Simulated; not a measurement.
# Ta5Sb4, PBEsol: a self-consistent calculation at fixed positions

Program: an electronic-structure code (development build), plane waves with its own PAW datasets. The cell is strained, with displaced atoms. It was generated, and needn't be a real material.

## Input

Lengths are in Å, energies in eV and positions fractional. Keys for the starting density, mixing and convergence are left out.

```yaml
crystal:
  lattice:
    - [-0.057164, 0.001393, 3.525707]
    - [5.09087, -5.148139, 1.678257]
    - [4.976527, 4.976633, -1.843426]
  atoms:
    - { symbol: Ta, position: [0.006275, 0.024263, 0.010186] }
    - { symbol: Ta, position: [0.384304, 0.038582, 0.692044] }
    - { symbol: Ta, position: [0.395463, 0.287723, 0.031972] }
    - { symbol: Ta, position: [0.741758, 0.901398, 0.292523] }
    - { symbol: Ta, position: [0.675745, 0.661697, 0.941605] }
    - { symbol: Sb, position: [0.065293, 0.248124, 0.334671] }
    - { symbol: Sb, position: [0.306645, 0.623714, 0.248374] }
    - { symbol: Sb, position: [0.007781, 0.729617, 0.653688] }
    - { symbol: Sb, position: [0.67006, 0.384707, 0.707565] }
kpoints:
  mp_grid: { grid: [5, 3, 3], shift: [0.5, 0.0, 0.0] }
magnetization:
  spin_polarized: false
scf:
  occupations: { method: fermi_dirac }
  lower_state_search: "off"
hamiltonian:
  pseudopotentials: { kind: paw }
  xc: pbesol
basis:
  ecutwfc: 420
```

## Result

- Free energy: -74663.9616 eV per cell, -8295.9957 eV per atom (its zero depends on the PAW datasets)
- Energy extrapolated to zero smearing: -74663.8909 eV per cell
- Valence electrons: 125
- k-points at the start of the run: 23
- Spin: not polarised

Electrons near each atom are the smooth valence density's integral over a sphere (radii in Å: Ta 1.40, Sb 1.40). The spheres may overlap, only waves up to 11 Å⁻¹ are summed, and the values aren't ionic charges.

| Atom | Electrons |
|---|---|
| Ta 1 | 11.59 |
| Ta 2 | 11.17 |
| Ta 3 | 11.49 |
| Ta 4 | 11.33 |
| Ta 5 | 11.39 |
| Sb 6 | 13.34 |
| Sb 7 | 13.45 |
| Sb 8 | 13.43 |
| Sb 9 | 13.33 |

Long-wave Fourier components of the smooth valence density, as its integral over the cell times exp(-iG·r), in electrons:

| h k l | d, Å | Re | Im |
|---|---|---|---|
| 0 1 0 | 7.259 | 1.78 | 1.16 |
| 0 0 1 | 7.017 | 8.27 | -0.28 |
| 0 1 -1 | 5.061 | 1.53 | 0.04 |
| 0 1 1 | 5.029 | -1.10 | -4.66 |
| 0 2 0 | 3.630 | -12.1 | -5.02 |
| 0 0 2 | 3.508 | -18.7 | -5.87 |
| 1 0 -1 | 3.360 | 3.54 | 7.35 |
| 1 1 -1 | 3.328 | 0.24 | -0.71 |
| 1 0 0 | 3.328 | 2.77 | -0.58 |
| 1 1 0 | 3.293 | 2.61 | 2.93 |
| 0 2 -1 | 3.232 | 8.73 | -11.6 |
| 0 2 1 | 3.216 | 0.29 | -1.73 |
| 0 1 -2 | 3.167 | 1.91 | -5.75 |
| 0 1 2 | 3.151 | 9.50 | -4.67 |

This state isn't known to be the ground state.
